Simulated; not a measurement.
# Na4O8Fe4, r2SCAN: a self-consistent calculation at fixed positions

Program: an electronic-structure code (development build), plane waves with its own PAW datasets. The cell is a known structure type with other elements put in, at an estimated volume. It was generated, and needn't be a real material.

## Input

Lengths are in Å, energies in eV and positions fractional. Keys for the starting density, mixing and convergence are left out.

```yaml
crystal:
  lattice:
    - [5.33989591, 0.0, 0.0]
    - [0.0, 6.99877986, 0.0]
    - [0.0, 0.0, 5.1456471]
  atoms:
    - { symbol: Na, position: [0.5659, 0.8769, 0.0111] }
    - { symbol: Na, position: [0.4341, 0.1231, 0.5111] }
    - { symbol: Na, position: [0.9341, 0.3769, 0.5111] }
    - { symbol: Na, position: [0.0659, 0.6231, 0.0111] }
    - { symbol: O, position: [0.3847, 0.1649, 0.08] }
    - { symbol: O, position: [0.6153, 0.8351, 0.58] }
    - { symbol: O, position: [0.1153, 0.6649, 0.58] }
    - { symbol: O, position: [0.8847, 0.3351, 0.08] }
    - { symbol: O, position: [0.9636, 0.9136, 0.1584] }
    - { symbol: O, position: [0.0364, 0.0864, 0.6584] }
    - { symbol: O, position: [0.5364, 0.4136, 0.6584] }
    - { symbol: O, position: [0.4636, 0.5864, 0.1584] }
    - { symbol: Fe, position: [0.0633, 0.126, 0.0] }
    - { symbol: Fe, position: [0.9367, 0.874, 0.5] }
    - { symbol: Fe, position: [0.4367, 0.626, 0.5] }
    - { symbol: Fe, position: [0.5633, 0.374, 0.0] }
kpoints:
  mp_grid: { grid: [4, 3, 4], shift: [0.0, 0.0, 0.5] }
magnetization:
  spin_polarized: false
scf:
  occupations: { method: fermi_dirac }
  lower_state_search: "off"
hamiltonian:
  pseudopotentials: { kind: paw }
  xc: r2scan
basis:
  ecutwfc: 500
```

## Result

- Free energy: -28445.9454 eV per cell, -1777.8716 eV per atom (its zero depends on the PAW datasets)
- Energy extrapolated to zero smearing: -28445.7735 eV per cell
- Valence electrons: 148
- k-points at the start of the run: 12
- Spin: not polarised

Electrons near each atom are the smooth valence density's integral over a sphere (radii in Å: Na 1.40, O 0.95, Fe 1.40). The spheres may overlap, only waves up to 11 Å⁻¹ are summed, and the values aren't ionic charges.

| Atom | Electrons |
|---|---|
| Na 1 | 8.53 |
| Na 2 | 8.53 |
| Na 3 | 8.53 |
| Na 4 | 8.53 |
| O 5 | 5.77 |
| O 6 | 5.77 |
| O 7 | 5.77 |
| O 8 | 5.77 |
| O 9 | 5.78 |
| O 10 | 5.78 |
| O 11 | 5.78 |
| O 12 | 5.78 |
| Fe 13 | 17.33 |
| Fe 14 | 17.33 |
| Fe 15 | 17.33 |
| Fe 16 | 17.33 |

Long-wave Fourier components of the smooth valence density, as its integral over the cell times exp(-iG·r), in electrons:

| h k l | d, Å | Re | Im |
|---|---|---|---|
| 1 1 0 | 4.245 | 24.0 | 0.00 |
| 1 -1 0 | 4.245 | 24.0 | 0.00 |
| 0 1 1 | 4.146 | 1.88 | -26.3 |
| 0 1 -1 | 4.146 | -1.88 | -26.3 |
| 0 2 0 | 3.499 | -0.23 | 0.00 |
| 1 1 1 | 3.275 | 0.60 | -8.54 |
| 1 1 -1 | 3.275 | -0.60 | -8.54 |
| 1 -1 1 | 3.275 | 0.60 | -8.54 |
| 1 -1 -1 | 3.275 | -0.60 | -8.54 |
| 1 2 0 | 2.927 | -42.0 | 0.00 |
| 1 -2 0 | 2.927 | 42.0 | 0.00 |
| 2 0 0 | 2.670 | 63.8 | 0.00 |
| 0 0 2 | 2.573 | 68.0 | -31.9 |
| 1 2 1 | 2.544 | 15.1 | -43.7 |

This state isn't known to be the ground state.
